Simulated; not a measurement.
# Sb6Ni6Ca2, a composed functional: a self-consistent calculation at fixed positions

Program: an electronic-structure code (development build), plane waves with its own PAW datasets. The cell is a known structure type with other elements put in, at an estimated volume. It was generated, and needn't be a real material.

## Input

Lengths are in Å, energies in eV and positions fractional. Keys for the starting density, mixing and convergence are left out.

```yaml
crystal:
  lattice:
    - [0.0, 4.411735, 0.0]
    - [4.411735, 0.0, 0.0]
    - [2.205867, 2.205867, -13.637544]
  atoms:
    - { symbol: Sb, position: [0.0, 0.0, 0.0] }
    - { symbol: Ni, position: [0.5553, 0.0553, 0.8894] }
    - { symbol: Ni, position: [0.0553, 0.5553, 0.8894] }
    - { symbol: Ni, position: [0.4447, 0.9447, 0.1106] }
    - { symbol: Ni, position: [0.9447, 0.4447, 0.1106] }
    - { symbol: Sb, position: [0.75, 0.25, 0.5] }
    - { symbol: Sb, position: [0.25, 0.75, 0.5] }
    - { symbol: Sb, position: [0.1063, 0.1063, 0.7874] }
    - { symbol: Sb, position: [0.8937, 0.8937, 0.2126] }
    - { symbol: Ni, position: [0.1999, 0.1999, 0.6002] }
    - { symbol: Ni, position: [0.8001, 0.8001, 0.3998] }
    - { symbol: Ca, position: [0.3465, 0.3465, 0.307] }
    - { symbol: Ca, position: [0.6535, 0.6535, 0.693] }
    - { symbol: Sb, position: [0.5, 0.5, 0.0] }
kpoints:
  mp_grid: { grid: [4, 4, 2], shift: [0.5, 0.5, 0.0] }
magnetization:
  spin_polarized: false
scf:
  occupations: { method: fermi_dirac, width: 0.013 }
  lower_state_search: "off"
hamiltonian:
  pseudopotentials: { kind: paw }
  xc: { exchange: slater, correlation: lyp }
basis:
  ecutwfc: 420
```

## Result

- Free energy: -75612.5065 eV per cell, -5400.8933 eV per atom (its zero depends on the PAW datasets)
- Energy extrapolated to zero smearing: -75612.5039 eV per cell
- Valence electrons: 218
- k-points at the start of the run: 12
- Spin: not polarised

Electrons near each atom are the smooth valence density's integral over a sphere (radii in Å: Sb 1.40, Ni 1.38, Ca 1.40). The spheres may overlap, only waves up to 11 Å⁻¹ are summed, and the values aren't ionic charges.

| Atom | Electrons |
|---|---|
| Sb 1 | 13.40 |
| Ni 2 | 17.74 |
| Ni 3 | 17.74 |
| Ni 4 | 17.74 |
| Ni 5 | 17.74 |
| Sb 6 | 13.29 |
| Sb 7 | 13.29 |
| Sb 8 | 13.33 |
| Sb 9 | 13.33 |
| Ni 10 | 17.78 |
| Ni 11 | 17.78 |
| Ca 12 | 8.37 |
| Ca 13 | 8.37 |
| Sb 14 | 13.29 |

Long-wave Fourier components of the smooth valence density, as its integral over the cell times exp(-iG·r), in electrons:

| h k l | d, Å | Re | Im |
|---|---|---|---|
| 0 0 1 | 13.637 | 25.8 | 0.00 |
| 0 0 2 | 6.819 | 38.9 | 0.00 |
| 0 0 3 | 4.546 | -23.3 | 0.00 |
| 0 1 0 | 4.355 | 19.3 | 0.00 |
| 0 1 1 | 4.355 | 19.3 | 0.00 |
| 1 0 0 | 4.355 | 19.3 | 0.00 |
| 1 0 1 | 4.355 | 19.3 | 0.00 |
| 0 1 2 | 3.969 | -20.6 | 0.00 |
| 1 0 2 | 3.969 | -20.6 | 0.00 |
| 0 1 -1 | 3.969 | -20.6 | 0.00 |
| 1 0 -1 | 3.969 | -20.6 | 0.00 |
| 0 1 3 | 3.430 | 8.36 | 0.00 |
| 1 0 3 | 3.430 | 8.36 | 0.00 |
| 0 1 -2 | 3.430 | 8.36 | 0.00 |

This state isn't known to be the ground state.
